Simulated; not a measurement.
# Ge4Co4S4, r2SCAN +U: a self-consistent calculation at fixed positions

Program: an electronic-structure code (development build), plane waves with its own PAW datasets. The cell is a known structure type with other elements put in, at an estimated volume. It was generated, and needn't be a real material.

## Input

Lengths are in Å, energies in eV and positions fractional. Keys for the starting density, mixing and convergence are left out.

```yaml
crystal:
  lattice:
    - [3.51727517, 0.0, 0.0]
    - [0.0, 7.03455034, 0.0]
    - [0.0, 0.0, 7.79451579]
  atoms:
    - { symbol: Ge, position: [0.0, 0.0, 0.0] }
    - { symbol: Ge, position: [0.0, 0.5, 0.0] }
    - { symbol: Ge, position: [0.5, 0.25, 0.0] }
    - { symbol: Ge, position: [0.5, 0.75, 0.0] }
    - { symbol: Co, position: [0.0, 0.25, 0.277] }
    - { symbol: Co, position: [0.0, 0.75, 0.277] }
    - { symbol: Co, position: [0.5, 0.0, 0.723] }
    - { symbol: Co, position: [0.5, 0.5, 0.723] }
    - { symbol: S, position: [0.0, 0.25, 0.622] }
    - { symbol: S, position: [0.0, 0.75, 0.622] }
    - { symbol: S, position: [0.5, 0.0, 0.378] }
    - { symbol: S, position: [0.5, 0.5, 0.378] }
kpoints:
  mp_grid: { grid: [5, 3, 3], shift: [0.5, 0.0, 0.0] }
magnetization:
  spin_polarized: true
scf:
  occupations: { method: fermi_dirac, width: 0.0667 }
hamiltonian:
  pseudopotentials: { kind: paw }
  xc: r2scan
  hubbard:
    projectors: all-electron-ortho-atomic
    sites: [{ species: Co, l: d, u_eff: 3.15 }]
basis:
  ecutwfc: 500
```

## Result

- Free energy: -41352.7574 eV per cell, -3446.0631 eV per atom (its zero depends on the PAW datasets)
- Energy extrapolated to zero smearing: -41352.7123 eV per cell
- Valence electrons: 148
- k-points at the start of the run: 12
- Spin: collinear
- Total spin moment of the cell: about 6.4 μB

Electrons near each atom are the smooth valence density's integral over a sphere (radii in Å: Ge 1.40, Co 1.39, S 1.32). The spheres may overlap, only waves up to 11 Å⁻¹ are summed, and the values aren't ionic charges. The spin moments are the program's own, from other spheres that don't overlap.

| Atom | Electrons | Spin moment, μB |
|---|---|---|
| Ge 1 | 13.12 | 0.00 |
| Ge 2 | 13.12 | 0.00 |
| Ge 3 | 13.12 | 0.00 |
| Ge 4 | 13.12 | 0.00 |
| Co 5 | 16.18 | 1.92 |
| Co 6 | 16.18 | 1.92 |
| Co 7 | 16.18 | 1.92 |
| Co 8 | 16.18 | 1.92 |
| S 9 | 5.19 | -0.30 |
| S 10 | 5.19 | -0.30 |
| S 11 | 5.19 | -0.30 |
| S 12 | 5.19 | -0.30 |

Long-wave Fourier components of the smooth valence density, as its integral over the cell times exp(-iG·r), in electrons:

| h k l | d, Å | Re | Im |
|---|---|---|---|
| 0 0 1 | 7.795 | 25.9 | 0.00 |
| 0 0 2 | 3.897 | -8.51 | 0.00 |
| 0 2 1 | 3.206 | 0.00 | 43.1 |
| 0 2 -1 | 3.206 | 0.00 | -43.1 |
| 1 0 1 | 3.206 | 0.00 | -43.0 |
| 1 0 -1 | 3.206 | 0.00 | 43.0 |
| 0 2 2 | 2.611 | 0.00 | -7.51 |
| 0 2 -2 | 2.611 | 0.00 | 7.51 |
| 1 0 2 | 2.611 | 0.00 | 7.53 |
| 1 0 -2 | 2.611 | 0.00 | -7.53 |
| 0 0 3 | 2.598 | 63.3 | 0.00 |
| 1 2 0 | 2.487 | -17.7 | 0.00 |
| 1 -2 0 | 2.487 | -17.7 | 0.00 |
| 1 2 1 | 2.369 | 44.7 | 0.00 |

This state isn't known to be the ground state.
